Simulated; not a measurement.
# NiAsF6, r2SCAN: a self-consistent calculation at fixed positions

Program: an electronic-structure code (development build), plane waves with its own PAW datasets. The cell is a known structure type with other elements put in, at an estimated volume. It was generated, and needn't be a real material.

## Input

Lengths are in Å, energies in eV and positions fractional. Keys for the starting density, mixing and convergence are left out.

```yaml
crystal:
  lattice:
    - [2.562446, 4.438283, 0.0]
    - [-2.562446, 4.438283, 0.0]
    - [-2.562446, 1.479424, 4.56353]
  atoms:
    - { symbol: Ni, position: [0.5, 0.0, 0.5] }
    - { symbol: As, position: [0.0, 0.0, 0.0] }
    - { symbol: F, position: [0.421, 0.56, 0.249] }
    - { symbol: F, position: [0.019, 0.172, 0.249] }
    - { symbol: F, position: [0.809, 0.77, 0.249] }
    - { symbol: F, position: [0.579, 0.44, 0.751] }
    - { symbol: F, position: [0.981, 0.828, 0.751] }
    - { symbol: F, position: [0.191, 0.23, 0.751] }
kpoints:
  mp_grid: { grid: [4, 5, 4], shift: [0.0, 0.5, 0.0] }
magnetization:
  spin_polarized: false
scf:
  occupations: { method: fermi_dirac }
  lower_state_search: "off"
hamiltonian:
  pseudopotentials: { kind: paw }
  xc: r2scan
basis:
  ecutwfc: 500
```

## Result

- Free energy: -15563.8573 eV per cell, -1945.4822 eV per atom (its zero depends on the PAW datasets)
- Energy extrapolated to zero smearing: -15563.7325 eV per cell
- Valence electrons: 75
- k-points at the start of the run: 42
- Spin: not polarised

Electrons near each atom are the smooth valence density's integral over a sphere (radii in Å: Ni 1.38, As 1.40, F 0.96). The spheres may overlap, only waves up to 11 Å⁻¹ are summed, and the values aren't ionic charges.

| Atom | Electrons |
|---|---|
| Ni 1 | 16.62 |
| As 2 | 14.44 |
| F 3 | 6.66 |
| F 4 | 6.66 |
| F 5 | 6.66 |
| F 6 | 6.66 |
| F 7 | 6.66 |
| F 8 | 6.66 |

Long-wave Fourier components of the smooth valence density, as its integral over the cell times exp(-iG·r), in electrons:

| h k l | d, Å | Re | Im |
|---|---|---|---|
| 0 0 1 | 4.564 | -3.34 | 0.00 |
| 0 1 1 | 4.222 | 2.26 | 0.00 |
| 1 0 0 | 4.222 | 2.26 | 0.00 |
| 1 1 0 | 4.222 | 2.26 | 0.00 |
| 1 0 -1 | 3.724 | 21.4 | 0.00 |
| 0 1 0 | 3.724 | 21.4 | 0.00 |
| 1 1 1 | 3.724 | 21.4 | 0.00 |
| 1 0 1 | 2.710 | 25.4 | 0.00 |
| 1 1 -1 | 2.710 | 25.4 | 0.00 |
| 0 1 2 | 2.710 | 25.4 | 0.00 |
| 1 -1 -1 | 2.562 | 8.12 | 0.00 |
| 1 2 1 | 2.562 | 8.12 | 0.00 |
| 2 1 0 | 2.562 | 8.12 | 0.00 |
| 0 1 -1 | 2.330 | -8.14 | 0.00 |

This state isn't known to be the ground state.
